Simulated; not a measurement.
# O4CaGeLi2, r2SCAN: a self-consistent calculation at fixed positions

Program: an electronic-structure code (development build), plane waves with its own PAW datasets. The cell is strained, with displaced atoms. It was generated, and needn't be a real material.

## Input

Lengths are in Å, energies in eV and positions fractional. Keys for the starting density, mixing and convergence are left out.

```yaml
crystal:
  lattice:
    - [-2.544054, 2.556523, 3.276465]
    - [2.54061, -2.529672, 3.252849]
    - [2.545662, 2.531279, -3.255534]
  atoms:
    - { symbol: O, position: [0.333586, 0.36901, 0.402082] }
    - { symbol: O, position: [0.664075, 0.067456, 0.033112] }
    - { symbol: O, position: [0.932415, 0.932217, 0.570528] }
    - { symbol: O, position: [0.066222, 0.65582, 0.013615] }
    - { symbol: Ca, position: [0.503305, 0.508319, 0.003738] }
    - { symbol: Ge, position: [0.994724, 0.969832, 0.982288] }
    - { symbol: Li, position: [0.733084, 0.23656, 0.490667] }
    - { symbol: Li, position: [0.232747, 0.744616, 0.486899] }
kpoints:
  mp_grid: { grid: [5, 5, 5], shift: [0.5, 0.0, 0.0] }
magnetization:
  spin_polarized: false
scf:
  occupations: { method: fermi_dirac }
  lower_state_search: "off"
hamiltonian:
  pseudopotentials: { kind: paw }
  xc: r2scan
basis:
  ecutwfc: 500
```

## Result

- Free energy: -8817.7845 eV per cell, -1102.2231 eV per atom (its zero depends on the PAW datasets)
- Energy extrapolated to zero smearing: -8817.7845 eV per cell
- Valence electrons: 54
- k-points at the start of the run: 63
- Spin: not polarised

Electrons near each atom are the smooth valence density's integral over a sphere (radii in Å: O 0.95, Ca 1.40, Ge 1.40, Li 1.40). The spheres may overlap, only waves up to 11 Å⁻¹ are summed, and the values aren't ionic charges.

| Atom | Electrons |
|---|---|
| O 1 | 5.76 |
| O 2 | 5.77 |
| O 3 | 5.79 |
| O 4 | 5.90 |
| Ca 5 | 8.58 |
| Ge 6 | 14.97 |
| Li 7 | 3.89 |
| Li 8 | 4.11 |

Long-wave Fourier components of the smooth valence density, as the integral over the cell of the density times exp(-iG·r), in electrons:

| h k l | d, Å | Re | Im |
|---|---|---|---|
| 1 0 0 | 4.029 | 8.20 | 0.50 |
| 1 0 -1 | 4.014 | 6.70 | -0.50 |
| 0 1 0 | 4.010 | 6.92 | 2.90 |
| 0 1 -1 | 3.997 | 7.38 | 1.07 |
| 0 0 1 | 3.598 | 13.9 | -1.55 |
| 1 -1 0 | 3.596 | 14.1 | -0.28 |
| 1 1 -1 | 3.265 | 6.30 | 0.42 |
| 1 -1 1 | 2.544 | 4.18 | -0.12 |
| 1 -1 -1 | 2.543 | 2.28 | -3.16 |
| 2 0 -1 | 2.425 | 16.7 | -13.9 |
| 1 1 0 | 2.424 | 16.4 | 16.4 |
| 1 1 -2 | 2.412 | 15.5 | 13.0 |
| 0 2 -1 | 2.409 | 14.9 | -11.0 |
| 1 0 1 | 2.154 | 1.85 | 6.28 |

This state isn't known to be the ground state.
